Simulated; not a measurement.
# Cl8Pa2, PBE with spin-orbit coupling: a self-consistent calculation at fixed positions

Program: an electronic-structure code (development build), plane waves with its own PAW datasets. The cell is a known structure type with other elements put in, then strained and with its atoms displaced. It was generated, and needn't be a real material.

## Input

Lengths are in Å, energies in eV and positions fractional. Keys for the starting density, mixing and convergence are left out.

```yaml
crystal:
  lattice:
    - [-4.411532, 4.457495, 3.515684]
    - [4.453052, -4.523402, 3.634816]
    - [4.445318, 4.557188, -3.588772]
  atoms:
    - { symbol: Cl, position: [0.389861, 0.835045, 0.587055] }
    - { symbol: Cl, position: [0.856338, 0.794104, 0.45279] }
    - { symbol: Cl, position: [0.742595, 0.830519, 0.946685] }
    - { symbol: Cl, position: [0.809807, 0.37506, 0.031118] }
    - { symbol: Cl, position: [0.636122, 0.195205, 0.475466] }
    - { symbol: Cl, position: [0.249385, 0.655274, 0.946401] }
    - { symbol: Cl, position: [0.258698, 0.192325, 0.036225] }
    - { symbol: Cl, position: [0.175234, 0.268716, 0.553461] }
    - { symbol: Pa, position: [0.070469, 0.857082, 0.247249] }
    - { symbol: Pa, position: [0.866486, 0.063998, 0.739491] }
kpoints:
  mp_grid: { grid: [3, 3, 3], shift: [0.5, 0.5, 0.0] }
magnetization:
  noncollinear: true
  spin_orbit: true
scf:
  occupations: { method: fermi_dirac }
hamiltonian:
  pseudopotentials: { kind: paw_fr }
  xc: pbe
basis:
  ecutwfc: 420
```

## Result

- Free energy: -36104.6101 eV per cell, -3610.4610 eV per atom (its zero depends on the PAW datasets)
- Energy extrapolated to zero smearing: -36104.3927 eV per cell
- Valence electrons: 82
- k-points at the start of the run: 14
- Spin: spinor wavefunctions, with every site's spin moment under 0.01 μB

Electrons near each atom are the smooth valence density's integral over a sphere (radii in Å: Cl 1.28, Pa 1.40). The spheres may overlap, only waves up to 11 Å⁻¹ are summed, and the values aren't ionic charges.

| Atom | Electrons |
|---|---|
| Cl 1 | 6.24 |
| Cl 2 | 6.55 |
| Cl 3 | 6.33 |
| Cl 4 | 6.22 |
| Cl 5 | 6.19 |
| Cl 6 | 6.15 |
| Cl 7 | 6.23 |
| Cl 8 | 6.23 |
| Pa 9 | 9.66 |
| Pa 10 | 9.70 |

Long-wave Fourier components of the smooth valence density, as its integral over the cell times exp(-iG·r), in electrons:

| h k l | d, Å | Re | Im |
|---|---|---|---|
| 0 0 1 | 6.357 | 0.18 | 3.93 |
| 1 -1 0 | 6.308 | 4.47 | 2.38 |
| 0 1 -1 | 5.649 | -13.8 | -1.65 |
| 0 1 0 | 5.604 | 17.3 | 3.11 |
| 1 0 0 | 5.554 | 13.7 | 2.35 |
| 1 0 -1 | 5.543 | 8.20 | 2.84 |
| 1 -1 1 | 4.507 | -20.0 | -1.00 |
| 1 -1 -1 | 4.449 | 20.2 | 1.24 |
| 1 1 -1 | 3.575 | -1.24 | -3.11 |
| 0 1 -2 | 3.529 | 0.11 | -4.11 |
| 1 -2 1 | 3.527 | 2.23 | 5.40 |
| 1 -2 0 | 3.502 | 6.78 | 1.33 |
| 1 0 1 | 3.497 | -0.73 | -4.35 |
| 0 1 1 | 3.495 | -2.90 | 3.62 |

A later search on this cell and these settings reached a state 7.2 meV per atom lower, so the state above isn't the ground state.
